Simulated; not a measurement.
# O6Fe2Er2, PBE: a self-consistent calculation at fixed positions

Program: an electronic-structure code (development build), plane waves with its own PAW datasets. The cell is a known structure type with other elements put in, at an estimated volume. It was generated, and needn't be a real material.

## Input

Lengths are in Å, energies in eV and positions fractional. Keys for the starting density, mixing and convergence are left out.

```yaml
crystal:
  lattice:
    - [3.78473373, 0.0, 0.0]
    - [0.0, 7.56946747, 0.0]
    - [0.0, 0.0, 3.78473373]
  atoms:
    - { symbol: O, position: [0.5, 0.25, 0.0] }
    - { symbol: O, position: [0.5, 0.75, 0.0] }
    - { symbol: O, position: [0.0, 0.25, 0.5] }
    - { symbol: O, position: [0.0, 0.75, 0.5] }
    - { symbol: O, position: [0.5, 0.0, 0.5] }
    - { symbol: O, position: [0.5, 0.5, 0.5] }
    - { symbol: Fe, position: [0.5, 0.25, 0.5] }
    - { symbol: Fe, position: [0.5, 0.75, 0.5] }
    - { symbol: Er, position: [0.0, 0.0, 0.0] }
    - { symbol: Er, position: [0.0, 0.5, 0.0] }
kpoints:
  mp_grid: { grid: [5, 3, 5], shift: [0.5, 0.5, 0.5] }
magnetization:
  spin_polarized: true
scf:
  occupations: { method: fermi_dirac, width: 0.1391 }
hamiltonian:
  pseudopotentials: { kind: paw }
  xc: pbe
basis:
  ecutwfc: 420
```

## Result

- Free energy: -36546.9695 eV per cell, -3654.6969 eV per atom (its zero depends on the PAW datasets)
- Energy extrapolated to zero smearing: -36546.6973 eV per cell
- Valence electrons: 112
- k-points at the start of the run: 38 (the crystal's symmetry wasn't imposed)
- Spin: collinear
- Total spin moment of the cell: about 11.4 μB

Electrons near each atom are the smooth valence density's integral over a sphere (radii in Å: O 0.95, Fe 1.40, Er 1.40). The spheres may overlap, only waves up to 11 Å⁻¹ are summed, and the values aren't ionic charges. The spin moments are the program's own, from other spheres that don't overlap.

| Atom | Electrons | Spin moment, μB |
|---|---|---|
| O 1 | 5.72 | 0.11 |
| O 2 | 5.72 | 0.11 |
| O 3 | 5.72 | 0.11 |
| O 4 | 5.72 | 0.11 |
| O 5 | 5.72 | 0.10 |
| O 6 | 5.72 | 0.10 |
| Fe 7 | 17.10 | 2.51 |
| Fe 8 | 17.10 | 2.51 |
| Er 9 | 19.75 | 2.58 |
| Er 10 | 19.75 | 2.58 |

Long-wave Fourier components of the smooth valence density, as the integral over the cell of the density times exp(-iG·r), in electrons:

| h k l | d, Å | Re | Im |
|---|---|---|---|
| 0 2 0 | 3.785 | -2.38 | 0.00 |
| 0 0 1 | 3.785 | -2.38 | 0.00 |
| 1 0 0 | 3.785 | -2.38 | 0.00 |
| 0 2 1 | 2.676 | 39.5 | 0.00 |
| 0 2 -1 | 2.676 | 39.5 | 0.00 |
| 1 2 0 | 2.676 | 39.5 | 0.00 |
| 1 -2 0 | 2.676 | 39.5 | 0.00 |
| 1 0 1 | 2.676 | 39.5 | 0.00 |
| 1 0 -1 | 2.676 | 39.5 | 0.00 |
| 1 2 1 | 2.185 | 24.7 | 0.00 |
| 1 2 -1 | 2.185 | 24.7 | 0.00 |
| 1 -2 1 | 2.185 | 24.7 | 0.00 |
| 1 -2 -1 | 2.185 | 24.7 | 0.00 |
| 0 4 0 | 1.892 | 51.6 | 0.00 |

This state isn't known to be the ground state. An open f shell has many self-consistent states, and a run often ends in a higher one.
